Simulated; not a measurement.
# S4Au2Tl2, PBE: a self-consistent calculation at fixed positions

Program: an electronic-structure code (development build), plane waves with its own PAW datasets. The cell is a known structure type with other elements put in, at an estimated volume. It was generated, and needn't be a real material.

## Input

Lengths are in Å, energies in eV and positions fractional. Keys for the starting density, mixing and convergence are left out.

```yaml
crystal:
  lattice:
    - [1.72961, 2.99577, 0.0]
    - [-1.72961, 2.99577, 0.0]
    - [0.0, 0.0, 16.152766]
  atoms:
    - { symbol: S, position: [0.0, 0.0, 0.156] }
    - { symbol: S, position: [0.0, 0.0, 0.656] }
    - { symbol: S, position: [0.0, 0.0, 0.344] }
    - { symbol: S, position: [0.0, 0.0, 0.844] }
    - { symbol: Au, position: [0.0, 0.0, 0.5] }
    - { symbol: Au, position: [0.0, 0.0, 0.0] }
    - { symbol: Tl, position: [0.3333, 0.3334, 0.25] }
    - { symbol: Tl, position: [0.6666, 0.6667, 0.75] }
kpoints:
  mp_grid: { grid: [6, 6, 2], shift: [0.0, 0.0, 0.0] }
magnetization:
  spin_polarized: false
scf:
  occupations: { method: fermi_dirac, width: 0.0378 }
  lower_state_search: "off"
hamiltonian:
  pseudopotentials: { kind: paw }
  xc: pbe
basis:
  ecutwfc: 420
```

## Result

- Free energy: -52791.2312 eV per cell, -6598.9039 eV per atom (its zero depends on the PAW datasets)
- Energy extrapolated to zero smearing: -52791.2248 eV per cell
- Valence electrons: 88
- k-points at the start of the run: 26
- Spin: not polarised

Electrons near each atom are the smooth valence density's integral over a sphere (radii in Å: S 1.32, Au 1.40, Tl 1.40). The spheres may overlap, only waves up to 11 Å⁻¹ are summed, and the values aren't ionic charges.

| Atom | Electrons |
|---|---|
| S 1 | 5.46 |
| S 2 | 5.46 |
| S 3 | 5.46 |
| S 4 | 5.46 |
| Au 5 | 17.63 |
| Au 6 | 17.63 |
| Tl 7 | 11.61 |
| Tl 8 | 11.61 |

Long-wave Fourier components of the smooth valence density, as its integral over the cell times exp(-iG·r), in electrons:

| h k l | d, Å | Re | Im |
|---|---|---|---|
| 0 0 2 | 8.076 | 3.83 | 0.00 |
| 0 0 4 | 4.038 | 35.5 | 0.00 |
| 0 1 0 | 2.996 | 26.8 | 0.00 |
| 1 0 0 | 2.996 | 26.8 | 0.00 |
| 1 1 0 | 2.996 | 26.8 | 0.00 |
| 0 1 1 | 2.946 | -11.7 | 0.00 |
| 0 1 -1 | 2.946 | 11.7 | 0.00 |
| 1 0 1 | 2.946 | -11.7 | 0.00 |
| 1 0 -1 | 2.946 | 11.7 | 0.00 |
| 1 1 1 | 2.946 | 11.7 | 0.00 |
| 1 1 -1 | 2.946 | -11.7 | 0.00 |
| 0 1 2 | 2.809 | 24.8 | 0.00 |
| 0 1 -2 | 2.809 | 24.8 | 0.00 |
| 1 0 2 | 2.809 | 24.8 | 0.00 |

This state isn't known to be the ground state.
